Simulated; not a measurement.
# Ta8Te7Se8Ga2, r2SCAN: a self-consistent calculation at fixed positions

Program: an electronic-structure code (development build), plane waves with its own PAW datasets. The cell is a crystal's, with a point defect. It was generated, and needn't be a real material.

## Input

Lengths are in Å, energies in eV and positions fractional. Keys for the starting density, mixing and convergence are left out.

```yaml
crystal:
  lattice:
    - [-10.643274, 5.540854, 5.407994]
    - [5.373786, 0.031669, 5.480622]
    - [5.344568, 5.525829, 0.060886]
  atoms:
    - { symbol: Ta, position: [0.288789, 0.870423, 0.93344] }
    - { symbol: Ta, position: [0.795811, 0.389155, 0.411713] }
    - { symbol: Ta, position: [0.122507, 0.715551, 0.724702] }
    - { symbol: Ta, position: [0.612236, 0.232415, 0.181622] }
    - { symbol: Ta, position: [0.302358, 0.897488, 0.457304] }
    - { symbol: Ta, position: [0.787814, 0.393339, 0.024142] }
    - { symbol: Ta, position: [0.288903, 0.536762, 0.869517] }
    - { symbol: Ta, position: [0.787996, 0.963988, 0.380328] }
    - { symbol: Te, position: [0.434077, 0.354821, 0.25398] }
    - { symbol: Te, position: [0.923167, 0.822102, 0.786114] }
    - { symbol: Te, position: [0.223054, 0.09663, 0.077519] }
    - { symbol: Te, position: [0.691733, 0.593626, 0.503415] }
    - { symbol: Te, position: [0.417185, 0.254411, 0.90393] }
    - { symbol: Te, position: [0.900535, 0.79907, 0.335968] }
    - { symbol: Te, position: [0.927481, 0.331079, 0.804725] }
    - { symbol: Se, position: [0.184797, 0.504426, 0.551847] }
    - { symbol: Se, position: [0.697743, 0.036305, 0.055822] }
    - { symbol: Se, position: [0.462856, 0.804948, 0.844592] }
    - { symbol: Se, position: [0.938339, 0.308583, 0.311001] }
    - { symbol: Se, position: [0.17129, 0.555001, 0.063119] }
    - { symbol: Se, position: [0.710787, 0.053802, 0.546204] }
    - { symbol: Se, position: [0.206787, 0.067852, 0.563709] }
    - { symbol: Se, position: [0.669797, 0.611173, 0.996055] }
    - { symbol: Ga, position: [0.990206, 0.966839, 0.027518] }
    - { symbol: Ga, position: [0.519846, 0.503309, 0.478582] }
kpoints:
  mp_grid: { grid: [2, 3, 3], shift: [0.5, 0.0, 0.5] }
magnetization:
  spin_polarized: false
scf:
  occupations: { method: fermi_dirac }
  lower_state_search: "off"
hamiltonian:
  pseudopotentials: { kind: paw }
  xc: r2scan
basis:
  ecutwfc: 500
```

## Result

- Free energy: -179926.3994 eV per cell, -7197.0560 eV per atom (its zero depends on the PAW datasets)
- Energy extrapolated to zero smearing: -179926.2361 eV per cell
- Valence electrons: 370
- k-points at the start of the run: 9
- Spin: not polarised

Electrons near each atom are the smooth valence density's integral over a sphere (radii in Å: Ta 1.40, Te 1.40, Se 1.40, Ga 1.40). The spheres may overlap, only waves up to 11 Å⁻¹ are summed, and the values aren't ionic charges.

| Atom | Electrons |
|---|---|
| Ta 1 | 11.32 |
| Ta 2 | 11.33 |
| Ta 3 | 11.54 |
| Ta 4 | 11.32 |
| Ta 5 | 10.99 |
| Ta 6 | 11.38 |
| Ta 7 | 11.47 |
| Ta 8 | 11.92 |
| Te 9 | 14.26 |
| Te 10 | 14.23 |
| Te 11 | 14.31 |
| Te 12 | 14.61 |
| Te 13 | 14.23 |
| Te 14 | 14.52 |
| Te 15 | 14.18 |
| Se 16 | 14.99 |
| Se 17 | 15.31 |
| Se 18 | 14.99 |
| Se 19 | 15.21 |
| Se 20 | 15.62 |
| Se 21 | 15.64 |
| Se 22 | 15.30 |
| Se 23 | 15.19 |
| Ga 24 | 12.10 |
| Ga 25 | 12.34 |

Long-wave Fourier components of the smooth valence density, as its integral over the cell times exp(-iG·r), in electrons:

| h k l | d, Å | Re | Im |
|---|---|---|---|
| 1 0 0 | 12.533 | 9.25 | 13.0 |
| 0 0 1 | 6.607 | 16.9 | -2.63 |
| 0 1 0 | 6.569 | -6.37 | -2.80 |
| 1 -1 -1 | 6.501 | 2.82 | 13.0 |
| 0 1 1 | 6.326 | -35.4 | -4.83 |
| 1 -1 0 | 6.278 | -1.11 | -11.3 |
| 2 0 0 | 6.267 | -56.4 | 12.0 |
| 1 0 -1 | 6.232 | -46.9 | -23.5 |
| 1 0 1 | 5.521 | 26.9 | -13.8 |
| 1 1 0 | 5.447 | 25.0 | 12.6 |
| 2 -1 -1 | 5.340 | 17.4 | -17.8 |
| 1 1 1 | 5.060 | 12.1 | 0.35 |
| 2 -1 0 | 4.981 | -29.3 | 19.0 |
| 2 0 -1 | 4.919 | 15.2 | -2.54 |

This state isn't known to be the ground state.
